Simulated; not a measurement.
# HfAl2O6Cl, PBEsol with spin-orbit coupling: a self-consistent calculation at fixed positions

Program: an electronic-structure code (development build), plane waves with its own PAW datasets. The cell is a known structure type with other elements put in, at an estimated volume. It was generated, and needn't be a real material.

## Input

Lengths are in Å, energies in eV and positions fractional. Keys for the starting density, mixing and convergence are left out.

```yaml
crystal:
  lattice:
    - [5.268504, 0.0, 0.0]
    - [-2.634252, 4.562662, 0.0]
    - [0.0, 0.0, 7.393104]
  atoms:
    - { symbol: Hf, position: [0.0, 0.0, 0.0] }
    - { symbol: Al, position: [0.3333, 0.6667, 0.0] }
    - { symbol: Al, position: [0.6667, 0.3333, 0.0] }
    - { symbol: O, position: [0.0, 0.63615, 0.1334] }
    - { symbol: O, position: [0.36385, 0.36385, 0.1334] }
    - { symbol: O, position: [0.63615, 0.0, 0.1334] }
    - { symbol: O, position: [0.36385, 0.0, 0.8666] }
    - { symbol: O, position: [0.63615, 0.63615, 0.8666] }
    - { symbol: O, position: [0.0, 0.36385, 0.8666] }
    - { symbol: Cl, position: [0.0, 0.0, 0.5] }
kpoints:
  mp_grid: { grid: [4, 4, 3], shift: [0.0, 0.0, 0.0] }
magnetization:
  noncollinear: true
  spin_orbit: true
scf:
  occupations: { method: fermi_dirac, width: 0.0117 }
hamiltonian:
  pseudopotentials: { kind: paw_fr }
  xc: pbesol
basis:
  ecutwfc: 420
```

## Result

- Free energy: -21095.4617 eV per cell, -2109.5462 eV per atom (its zero depends on the PAW datasets)
- Energy extrapolated to zero smearing: -21095.4597 eV per cell
- Valence electrons: 75
- k-points at the start of the run: 17
- Spin: spinor wavefunctions, with every site's spin moment under 0.01 μB

Electrons near each atom are the smooth valence density's integral over a sphere (radii in Å: Hf 1.40, Al 1.40, O 0.95, Cl 1.28). The spheres may overlap, only waves up to 11 Å⁻¹ are summed, and the values aren't ionic charges.

| Atom | Electrons |
|---|---|
| Hf 1 | 24.16 |
| Al 2 | 3.44 |
| Al 3 | 3.44 |
| O 4 | 5.64 |
| O 5 | 5.64 |
| O 6 | 5.64 |
| O 7 | 5.64 |
| O 8 | 5.64 |
| O 9 | 5.64 |
| Cl 10 | 5.80 |

Long-wave Fourier components of the smooth valence density, as its integral over the cell times exp(-iG·r), in electrons:

| h k l | d, Å | Re | Im |
|---|---|---|---|
| 0 0 1 | 7.393 | 44.9 | 0.00 |
| 1 0 0 | 4.563 | 21.5 | 0.00 |
| 0 1 0 | 4.563 | 21.5 | 0.00 |
| 1 -1 0 | 4.563 | 21.5 | 0.00 |
| 1 0 1 | 3.883 | 12.3 | 0.00 |
| 1 0 -1 | 3.883 | 12.3 | 0.00 |
| 0 1 1 | 3.883 | 12.3 | 0.00 |
| 0 1 -1 | 3.883 | 12.3 | 0.00 |
| 1 -1 1 | 3.883 | 12.3 | 0.00 |
| 1 -1 -1 | 3.883 | 12.3 | 0.00 |
| 0 0 2 | 3.697 | 22.5 | 0.00 |
| 0 1 2 | 2.872 | 20.0 | 0.00 |
| 0 1 -2 | 2.872 | 20.0 | 0.00 |
| 1 0 2 | 2.872 | 20.0 | 0.00 |

A later search on this cell and these settings reached a state 29 meV per atom lower, so the state above isn't the ground state.
